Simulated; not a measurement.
# CdIn2Te4, PBE: a self-consistent calculation at fixed positions

Program: an electronic-structure code (development build), plane waves with its own PAW datasets. The cell is disordered. It was generated, and needn't be a real material.

## Input

Lengths are in Å, energies in eV and positions fractional. Keys for the starting density, mixing and convergence are left out.

```yaml
crystal:
  lattice:
    - [6.465613, -0.031443, -1.512131]
    - [0.054581, 6.591062, -0.207918]
    - [0.59144, 0.835483, 5.66314]
  atoms:
    - { symbol: Cd, position: [0.076388, 0.897816, 0.31866] }
    - { symbol: In, position: [0.171206, 0.311199, 0.947212] }
    - { symbol: In, position: [0.681878, 0.194222, 0.968605] }
    - { symbol: Te, position: [0.318288, 0.794162, 0.867432] }
    - { symbol: Te, position: [0.408638, 0.398173, 0.469618] }
    - { symbol: Te, position: [0.899, 0.425792, 0.419457] }
    - { symbol: Te, position: [0.592425, 0.863007, 0.424411] }
kpoints:
  mp_grid: { grid: [3, 3, 3], shift: [0.5, 0.0, 0.0] }
magnetization:
  spin_polarized: false
scf:
  occupations: { method: fermi_dirac }
  lower_state_search: "off"
hamiltonian:
  pseudopotentials: { kind: paw }
  xc: pbe
basis:
  ecutwfc: 420
```

## Result

- Free energy: -47369.1629 eV per cell, -6767.0233 eV per atom (its zero depends on the PAW datasets)
- Energy extrapolated to zero smearing: -47369.0711 eV per cell
- Valence electrons: 110
- k-points at the start of the run: 14
- Spin: not polarised

Electrons near each atom are the smooth valence density's integral over a sphere (radii in Å: Cd 1.40, In 1.40, Te 1.40). The spheres may overlap, only waves up to 11 Å⁻¹ are summed, and the values aren't ionic charges.

| Atom | Electrons |
|---|---|
| Cd 1 | 18.52 |
| In 2 | 11.27 |
| In 3 | 11.26 |
| Te 4 | 13.93 |
| Te 5 | 13.91 |
| Te 6 | 13.94 |
| Te 7 | 13.88 |

Long-wave Fourier components of the smooth valence density, as its integral over the cell times exp(-iG·r), in electrons:

| h k l | d, Å | Re | Im |
|---|---|---|---|
| 1 0 0 | 6.586 | -1.27 | -12.4 |
| 0 1 0 | 6.549 | 3.38 | -0.72 |
| 0 0 1 | 5.671 | -14.4 | -15.5 |
| 1 1 0 | 4.704 | 9.80 | -2.43 |
| 1 0 -1 | 4.595 | -6.42 | 4.83 |
| 1 -1 0 | 4.586 | -10.1 | 3.22 |
| 0 1 1 | 4.559 | 13.9 | -16.6 |
| 0 1 -1 | 4.058 | 3.21 | -3.30 |
| 1 0 1 | 4.051 | 8.51 | -22.9 |
| 1 -1 -1 | 3.906 | -1.78 | 15.7 |
| 1 1 -1 | 3.632 | 4.72 | 2.96 |
| 1 1 1 | 3.609 | 9.41 | -2.12 |
| 1 -1 1 | 3.302 | -23.4 | -4.41 |
| 2 0 0 | 3.293 | 3.00 | -7.25 |

This state isn't known to be the ground state.
